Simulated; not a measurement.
# N4Cs4, a composed functional: a self-consistent calculation at fixed positions

Program: an electronic-structure code (development build), plane waves with its own PAW datasets. The cell is strained, with displaced atoms. It was generated, and needn't be a real material.

## Input

Lengths are in Å, energies in eV and positions fractional. Keys for the starting density, mixing and convergence are left out.

```yaml
crystal:
  lattice:
    - [4.208954, 4.523962, -4.505579]
    - [-4.238452, 4.375187, 4.327305]
    - [4.221618, -0.103886, 4.414356]
  atoms:
    - { symbol: "N", position: [0.258666, 0.251365, 0.52585] }
    - { symbol: "N", position: [0.779935, 0.757457, 0.494934] }
    - { symbol: "N", position: [0.504772, 0.017633, 0.012201] }
    - { symbol: "N", position: [0.006979, 0.513702, 0.996659] }
    - { symbol: Cs, position: [0.010333, 0.012842, 0.042305] }
    - { symbol: Cs, position: [0.500485, 0.523135, 0.019789] }
    - { symbol: Cs, position: [0.747368, 0.24495, 0.49565] }
    - { symbol: Cs, position: [0.218725, 0.750031, 0.495011] }
kpoints:
  mp_grid: { grid: [3, 3, 3], shift: [0.5, 0.5, 0.0] }
magnetization:
  spin_polarized: false
scf:
  occupations: { method: fermi_dirac, width: 0.0784 }
  lower_state_search: "off"
hamiltonian:
  pseudopotentials: { kind: paw }
  xc: { exchange: r2scan, correlation: pbe }
basis:
  ecutwfc: 500
```

## Result

- Free energy: -24262.8088 eV per cell, -3032.8511 eV per atom (its zero depends on the PAW datasets)
- Energy extrapolated to zero smearing: -24262.4797 eV per cell
- Valence electrons: 56
- k-points at the start of the run: 14
- Spin: not polarised

Electrons near each atom are the smooth valence density's integral over a sphere (radii in Å: N 1.02, Cs 1.40). The spheres may overlap, only waves up to 11 Å⁻¹ are summed, and the values aren't ionic charges.

| Atom | Electrons |
|---|---|
| N 1 | 4.23 |
| N 2 | 4.24 |
| N 3 | 4.23 |
| N 4 | 4.23 |
| Cs 5 | 6.68 |
| Cs 6 | 6.67 |
| Cs 7 | 6.68 |
| Cs 8 | 6.68 |

Long-wave Fourier components of the smooth valence density, as its integral over the cell times exp(-iG·r), in electrons:

| h k l | d, Å | Re | Im |
|---|---|---|---|
| 1 0 0 | 7.268 | 1.92 | -0.45 |
| 0 1 0 | 7.111 | 0.46 | 0.34 |
| 1 -1 0 | 6.104 | 0.03 | -1.66 |
| 0 0 1 | 6.100 | -0.23 | -2.56 |
| 1 0 -1 | 4.799 | -2.52 | -0.06 |
| 0 1 -1 | 4.631 | -1.30 | 1.39 |
| 0 1 1 | 4.629 | 0.34 | -1.02 |
| 1 0 1 | 4.555 | -0.93 | -0.88 |
| 1 1 0 | 4.447 | 3.44 | 2.19 |
| 1 -1 -1 | 4.413 | 3.03 | 2.89 |
| 1 -1 1 | 4.223 | 2.59 | 1.10 |
| 2 -1 0 | 3.733 | -0.72 | -1.11 |
| 1 -2 0 | 3.669 | -1.04 | -1.10 |
| 1 1 -1 | 3.651 | -0.08 | -0.16 |

This state isn't known to be the ground state.
